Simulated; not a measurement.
# CsTa3O10Ca2, r2SCAN: a self-consistent calculation at fixed positions

Program: an electronic-structure code (development build), plane waves with its own PAW datasets. The cell is strained, with displaced atoms. It was generated, and needn't be a real material.

## Input

Lengths are in Å, energies in eV and positions fractional. Keys for the starting density, mixing and convergence are left out.

```yaml
crystal:
  lattice:
    - [3.99604888, 0.01077745, 0.0916529]
    - [0.01077745, 3.91109428, -0.06859131]
    - [0.36163765, -0.27064283, 15.54897891]
  atoms:
    - { symbol: Cs, position: [0.48030987, 0.48380588, 0.49864651] }
    - { symbol: Ta, position: [0.98077797, 0.98944577, 0.99707545] }
    - { symbol: Ta, position: [0.01207513, 0.9955025, 0.28146392] }
    - { symbol: Ta, position: [0.01858333, 0.99160681, 0.71779115] }
    - { symbol: O, position: [0.01496125, 0.49696672, 0.25452557] }
    - { symbol: O, position: [0.48972638, 0.00063321, 0.2617112] }
    - { symbol: O, position: [0.00925588, 0.50740257, 0.73825067] }
    - { symbol: O, position: [0.5159504, 0.98258356, 0.74106297] }
    - { symbol: O, position: [0.99868808, 0.99823201, 0.12688279] }
    - { symbol: O, position: [0.99816373, 0.00142412, 0.87269239] }
    - { symbol: O, position: [0.9996881, 0.02772116, 0.38520066] }
    - { symbol: O, position: [0.00753588, 0.00799437, 0.6122341] }
    - { symbol: Ca, position: [0.49867388, 0.51044674, 0.14695755] }
    - { symbol: Ca, position: [0.520921, 0.48679516, 0.85705143] }
    - { symbol: O, position: [0.98239732, 0.51353929, 0.99989742] }
    - { symbol: O, position: [0.49943717, 0.00507331, 0.00470298] }
kpoints:
  mp_grid: { grid: [5, 5, 2], shift: [0.0, 0.0, 0.5] }
magnetization:
  spin_polarized: false
scf:
  occupations: { method: fermi_dirac }
  lower_state_search: "off"
hamiltonian:
  pseudopotentials: { kind: paw }
  xc: r2scan
basis:
  ecutwfc: 500
```

## Result

- Free energy: -44870.3125 eV per cell, -2804.3945 eV per atom (its zero depends on the PAW datasets)
- Energy extrapolated to zero smearing: -44870.3125 eV per cell
- Valence electrons: 128
- k-points at the start of the run: 25
- Spin: not polarised

Electrons near each atom are the smooth valence density's integral over a sphere (radii in Å: Cs 1.40, Ta 1.40, O 0.95, Ca 1.40). The spheres may overlap, only waves up to 11 Å⁻¹ are summed, and the values aren't ionic charges.

| Atom | Electrons |
|---|---|
| Cs 1 | 6.68 |
| Ta 2 | 12.05 |
| Ta 3 | 12.66 |
| Ta 4 | 12.48 |
| O 5 | 5.83 |
| O 6 | 5.81 |
| O 7 | 5.83 |
| O 8 | 5.79 |
| O 9 | 5.72 |
| O 10 | 5.76 |
| O 11 | 6.00 |
| O 12 | 5.94 |
| Ca 13 | 8.29 |
| Ca 14 | 8.27 |
| O 15 | 5.87 |
| O 16 | 5.81 |

Long-wave Fourier components of the smooth valence density, as its integral over the cell times exp(-iG·r), in electrons:

| h k l | d, Å | Re | Im |
|---|---|---|---|
| 0 0 1 | 15.529 | 20.7 | -0.27 |
| 0 0 2 | 7.765 | -16.8 | -0.15 |
| 0 0 3 | 5.176 | 13.4 | 0.67 |
| 1 0 0 | 3.993 | 27.7 | -0.51 |
| 1 0 1 | 3.911 | -0.62 | 3.62 |
| 0 1 0 | 3.909 | 27.4 | 0.47 |
| 0 0 4 | 3.882 | 22.3 | 1.06 |
| 1 0 -1 | 3.825 | 1.99 | 2.80 |
| 0 1 -1 | 3.823 | 1.19 | 1.81 |
| 0 1 1 | 3.760 | -0.28 | 1.97 |
| 1 0 2 | 3.620 | -7.38 | 2.55 |
| 0 1 -2 | 3.542 | -7.72 | -1.37 |
| 1 0 -2 | 3.486 | -4.69 | 2.85 |
| 0 1 2 | 3.443 | -3.93 | -0.62 |

This state isn't known to be the ground state.
